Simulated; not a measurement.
# Ba2NiWO6, PBE +U: a self-consistent calculation at fixed positions

Program: an electronic-structure code (development build), plane waves with its own PAW datasets. The cell is a known structure type with other elements put in, at an estimated volume. It was generated, and needn't be a real material.

## Input

Lengths are in Å, energies in eV and positions fractional. Keys for the starting density, mixing and convergence are left out.

```yaml
crystal:
  lattice:
    - [0.0, 5.5641388, 0.0]
    - [5.5641388, 0.0, 0.0]
    - [2.7820699, 2.7820699, -4.31810297]
  atoms:
    - { symbol: Ba, position: [0.75, 0.25, 0.5] }
    - { symbol: Ba, position: [0.25, 0.75, 0.5] }
    - { symbol: Ni, position: [0.0, 0.0, 0.0], spin: 2.0 }
    - { symbol: W, position: [0.5, 0.5, 0.0], spin: 1.0 }
    - { symbol: O, position: [0.238, 0.272, 0.0] }
    - { symbol: O, position: [0.272, 0.762, 0.0] }
    - { symbol: O, position: [0.762, 0.728, 0.0] }
    - { symbol: O, position: [0.728, 0.238, 0.0] }
    - { symbol: O, position: [0.28, 0.28, 0.44] }
    - { symbol: O, position: [0.72, 0.72, 0.56] }
kpoints:
  mp_grid: { grid: [4, 4, 4], shift: [0.0, 0.0, 0.0] }
magnetization:
  spin_polarized: true
scf:
  occupations: { method: tetrahedron }
hamiltonian:
  pseudopotentials: { kind: paw }
  xc: pbe
  hubbard:
    projectors: all-electron-ortho-atomic
    sites:
      - { species: Ni, l: d, u_eff: 2.2 }
      - { species: W, l: d, u_eff: 2.97 }
    double_counting: amf
basis:
  ecutwfc: 420
```

## Result

- Free energy: -31536.8875 eV per cell, -3153.6887 eV per atom (its zero depends on the PAW datasets)
- Valence electrons: 88
- k-points at the start of the run: 36 (the crystal's symmetry wasn't imposed)
- Spin: collinear
- Total spin moment of the cell: about 2.0 μB

Electrons near each atom are the smooth valence density's integral over a sphere (radii in Å: Ba 1.40, Ni 1.38, W 1.40, O 0.95). The spheres may overlap, only waves up to 11 Å⁻¹ are summed, and the values aren't ionic charges. The spin moments are the program's own, from other spheres that don't overlap.

| Atom | Electrons | Spin moment, μB |
|---|---|---|
| Ba 1 | 7.41 | 0.00 |
| Ba 2 | 7.41 | 0.00 |
| Ni 3 | 17.50 | 1.63 |
| W 4 | 13.57 | 0.02 |
| O 5 | 5.74 | 0.04 |
| O 6 | 5.74 | 0.04 |
| O 7 | 5.74 | 0.04 |
| O 8 | 5.74 | 0.04 |
| O 9 | 5.75 | 0.04 |
| O 10 | 5.75 | 0.04 |

Long-wave Fourier components of the smooth valence density, as its integral over the cell times exp(-iG·r), in electrons:

| h k l | d, Å | Re | Im |
|---|---|---|---|
| 0 1 1 | 4.677 | 2.75 | 0.00 |
| 1 0 1 | 4.677 | 2.75 | 0.00 |
| 0 1 0 | 4.677 | 2.75 | 0.00 |
| 1 0 0 | 4.677 | 2.75 | 0.00 |
| 0 0 1 | 4.318 | 25.0 | 0.00 |
| 1 -1 0 | 3.934 | 23.7 | 0.00 |
| 1 1 1 | 3.934 | 23.7 | 0.00 |
| 1 1 2 | 2.908 | 18.1 | 0.00 |
| 1 -1 1 | 2.908 | 18.1 | 0.00 |
| 1 -1 -1 | 2.908 | 18.1 | 0.00 |
| 1 1 0 | 2.908 | 18.1 | 0.00 |
| 0 2 1 | 2.782 | 17.2 | 0.00 |
| 2 0 1 | 2.782 | 17.2 | 0.00 |
| 0 1 2 | 2.557 | 10.3 | 0.00 |

This state isn't known to be the ground state.
